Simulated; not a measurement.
# Yb2Se2S, r2SCAN +U: a self-consistent calculation at fixed positions

Program: an electronic-structure code (development build), plane waves with its own PAW datasets. The cell is a crystal's, with a point defect. It was generated, and needn't be a real material.

## Input

Lengths are in Å, energies in eV and positions fractional. Keys for the starting density, mixing and convergence are left out.

```yaml
crystal:
  lattice:
    - [-3.237448, 6.431788, 3.346164]
    - [3.243871, 0.051086, 3.250414]
    - [3.267184, 3.216875, 0.027773]
  atoms:
    - { symbol: Yb, position: [0.260373, 0.831047, 0.462222] }
    - { symbol: Yb, position: [0.751929, 0.21258, 0.544645] }
    - { symbol: Se, position: [0.006612, 0.007283, 0.972911] }
    - { symbol: Se, position: [0.494746, 0.527535, 0.95246] }
    - { symbol: S, position: [0.594681, 0.907478, 0.281492] }
kpoints:
  mp_grid: { grid: [3, 5, 5], shift: [0.0, 0.5, 0.0] }
magnetization:
  spin_polarized: true
  magnetic_field: 6.93
scf:
  occupations: { method: fermi_dirac, width: 0.0103 }
hamiltonian:
  pseudopotentials: { kind: paw }
  xc: r2scan
  hubbard:
    projectors: all-electron-ortho-atomic
    sites: [{ species: Yb, l: f, u_eff: 4.1 }]
basis:
  ecutwfc: 500
```

## Result

- Free energy: -39479.6115 eV per cell, -7895.9223 eV per atom (its zero depends on the PAW datasets)
- Energy extrapolated to zero smearing: -39479.6111 eV per cell
- Valence electrons: 86
- k-points at the start of the run: 38
- Spin: collinear, with every site's spin moment under 0.01 μB

Electrons near each atom are the smooth valence density's integral over a sphere (radii in Å: Yb 1.40, Se 1.40, S 1.32). The spheres may overlap, only waves up to 11 Å⁻¹ are summed, and the values aren't ionic charges.

| Atom | Electrons |
|---|---|
| Yb 1 | 22.07 |
| Yb 2 | 22.02 |
| Se 3 | 14.99 |
| Se 4 | 15.00 |
| S 5 | 5.45 |

Long-wave Fourier components of the smooth valence density, as its integral over the cell times exp(-iG·r), in electrons:

| h k l | d, Å | Re | Im |
|---|---|---|---|
| 1 0 0 | 7.533 | -5.48 | 1.88 |
| 0 1 1 | 3.930 | -2.66 | -2.85 |
| 0 1 0 | 3.890 | 17.0 | 1.77 |
| 1 0 1 | 3.861 | -5.24 | 0.69 |
| 1 1 1 | 3.772 | -10.5 | 13.7 |
| 2 0 0 | 3.767 | -10.6 | -0.73 |
| 0 0 1 | 3.728 | -12.2 | 3.01 |
| 1 -1 0 | 3.693 | -11.4 | 2.45 |
| 1 1 0 | 3.260 | 51.2 | -8.15 |
| 1 -1 -1 | 3.254 | 54.5 | -0.60 |
| 2 0 1 | 3.203 | 52.4 | 1.15 |
| 2 1 1 | 3.001 | 3.84 | -4.72 |
| 1 0 -1 | 2.988 | 8.46 | -2.09 |
| 2 -1 0 | 2.938 | -10.4 | -6.13 |

This state isn't known to be the ground state.
